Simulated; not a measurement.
# FeO, a composed functional: a self-consistent calculation at fixed positions

Program: an electronic-structure code (development build), plane waves with its own PAW datasets. The cell is a known structure type with other elements put in, at an estimated volume. It was generated, and needn't be a real material.

## Input

Lengths are in Å, energies in eV and positions fractional. Keys for the starting density, mixing and convergence are left out.

```yaml
crystal:
  lattice:
    - [2.8988, 0.0, 0.0]
    - [0.0, 2.8988, 0.0]
    - [0.0, 0.0, 5.024586]
  atoms:
    - { symbol: Fe, position: [0.0, 0.0, 0.0], spin: 4.0 }
    - { symbol: O, position: [0.5, 0.5, 0.5], spin: 0.0 }
kpoints:
  mp_grid: { grid: [4, 4, 2], shift: [0, 0, 0] }
magnetization:
  spin_polarized: true
scf:
  occupations: { method: fermi_dirac }
hamiltonian:
  pseudopotentials: { kind: paw }
  xc: { preset: r2scan0, exx: 0.293 }
basis:
  ecutwfc: 500
```

## Result

The hybrid ran on the mesh above. Its free energy and density were then corrected to a 6×6×4 mesh, by adding the change that an r2SCAN run showed between the two meshes.

- Free energy: -5045.9631 eV per cell, -2522.9816 eV per atom (its zero depends on the PAW datasets)
- Valence electrons: 22
- Spin: collinear
- Total spin moment of the cell: about 5.0 μB

Electrons near each atom are the smooth valence density's integral over a sphere (radii in Å: Fe 1.40, O 0.95). The spheres may overlap, only waves up to 11 Å⁻¹ are summed, and the values aren't ionic charges. The spin moments are the program's own, from other spheres that don't overlap.

| Atom | Electrons | Spin moment, μB |
|---|---|---|
| Fe 1 | 14.54 | 3.79 |
| O 2 | 5.23 | 1.33 |

Long-wave Fourier components of the smooth valence density, as its integral over the cell times exp(-iG·r), in electrons:

| h k l | d, Å | Re | Im |
|---|---|---|---|
| 0 0 1 | 5.025 | 8.20 | 0.00 |
| 0 1 0 | 2.899 | 6.61 | 0.00 |
| 1 0 0 | 2.899 | 6.61 | 0.00 |
| 0 0 2 | 2.512 | 14.1 | 0.00 |
| 0 1 1 | 2.511 | 13.8 | 0.00 |
| 0 1 -1 | 2.511 | 13.8 | 0.00 |
| 1 0 1 | 2.511 | 13.8 | 0.00 |
| 1 0 -1 | 2.511 | 13.8 | 0.00 |
| 1 1 0 | 2.050 | 11.6 | 0.00 |
| 1 -1 0 | 2.050 | 11.5 | 0.00 |
| 0 1 2 | 1.899 | 5.58 | 0.00 |
| 0 1 -2 | 1.899 | 5.58 | 0.00 |
| 1 0 2 | 1.899 | 5.58 | 0.00 |
| 1 0 -2 | 1.899 | 5.58 | 0.00 |

This state isn't known to be the ground state. A hybrid can settle in a wrong state on a partly filled d or f shell, so these values are doubtful.
